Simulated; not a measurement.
# Rh8Eu4, PBE +U: a self-consistent calculation at fixed positions

Program: an electronic-structure code (development build), plane waves with its own PAW datasets. The cell matches entry 1524593 of the Crystallography Open Database, at 1.010 times its volume per atom.

## Input

Lengths are in Å, energies in eV and positions fractional. Keys for the starting density, mixing and convergence are left out.

```yaml
crystal:
  lattice:
    - [0.0, 7.54743623, 7.54743623]
    - [3.77371812, 0.0, 3.77371812]
    - [3.77371812, 3.77371812, 0.0]
  atoms:
    - { symbol: Rh, position: [0.3125, 0.625, 0.625], spin: 1.0 }
    - { symbol: Rh, position: [0.8125, 0.625, 0.625], spin: 1.0 }
    - { symbol: Rh, position: [0.0625, 0.625, 0.625], spin: 1.0 }
    - { symbol: Rh, position: [0.5625, 0.625, 0.625], spin: 1.0 }
    - { symbol: Rh, position: [0.3125, 0.625, 0.125], spin: 1.0 }
    - { symbol: Rh, position: [0.8125, 0.625, 0.125], spin: 1.0 }
    - { symbol: Rh, position: [0.3125, 0.125, 0.625], spin: 1.0 }
    - { symbol: Rh, position: [0.8125, 0.125, 0.625], spin: 1.0 }
    - { symbol: Eu, position: [0.0, 0.0, 0.0], spin: 7.0 }
    - { symbol: Eu, position: [0.5, 0.0, 0.0], spin: 7.0 }
    - { symbol: Eu, position: [0.125, 0.25, 0.25], spin: 7.0 }
    - { symbol: Eu, position: [0.625, 0.25, 0.25], spin: 7.0 }
kpoints:
  mp_grid: { grid: [2, 4, 4], shift: [0.0, 0.0, 0.0] }
magnetization:
  spin_polarized: true
scf:
  occupations: { method: gaussian, width: 0.056 }
hamiltonian:
  pseudopotentials: { kind: paw }
  xc: pbe
  hubbard:
    projectors: all-electron-ortho-atomic
    sites:
      - { species: Eu, l: f, u_eff: 2.34 }
      - { species: Rh, l: d, u_eff: 2.86 }
basis:
  ecutwfc: 420
```

## Result

- Free energy: -86277.4370 eV per cell, -7189.7864 eV per atom (its zero depends on the PAW datasets)
- Energy extrapolated to zero smearing: -86277.4329 eV per cell
- Valence electrons: 204
- k-points at the start of the run: 20 (the crystal's symmetry wasn't imposed)
- Spin: collinear

Electrons near each atom are the smooth valence density's integral over a sphere (radii in Å: Rh 1.40, Eu 1.40). The spheres may overlap, only waves up to 11 Å⁻¹ are summed, and the values aren't ionic charges. The spin moments are the program's own, from other spheres that don't overlap.

| Atom | Electrons | Spin moment, μB |
|---|---|---|
| Rh 1 | 16.43 | -0.26 |
| Rh 2 | 16.43 | -0.26 |
| Rh 3 | 16.43 | -0.26 |
| Rh 4 | 16.43 | -0.26 |
| Rh 5 | 16.43 | -0.26 |
| Rh 6 | 16.43 | -0.26 |
| Rh 7 | 16.43 | -0.26 |
| Rh 8 | 16.43 | -0.26 |
| Eu 9 | 14.95 | 6.75 |
| Eu 10 | 14.95 | 6.75 |
| Eu 11 | 14.95 | 6.75 |
| Eu 12 | 14.95 | 6.75 |

Long-wave Fourier components of the smooth valence density, as its integral over the cell times exp(-iG·r), in electrons:

| h k l | d, Å | Re | Im |
|---|---|---|---|
| 0 0 1 | 4.357 | -13.2 | 13.2 |
| 0 1 0 | 4.357 | -13.2 | 13.2 |
| 2 1 1 | 4.357 | -13.2 | -13.2 |
| 2 0 0 | 4.357 | -13.2 | 13.2 |
| 0 1 -1 | 2.668 | 34.5 | 0.00 |
| 2 1 2 | 2.668 | 34.5 | 0.00 |
| 2 2 1 | 2.668 | 34.5 | 0.00 |
| 2 0 -1 | 2.668 | 34.5 | 0.00 |
| 2 -1 0 | 2.668 | 34.5 | 0.00 |
| 4 1 1 | 2.668 | 34.5 | 0.00 |
| 2 2 2 | 2.276 | 37.3 | -37.3 |
| 0 1 2 | 2.276 | 37.3 | 37.3 |
| 0 2 1 | 2.276 | 37.3 | 37.3 |
| 2 0 2 | 2.276 | 37.3 | 37.3 |

This state isn't known to be the ground state.
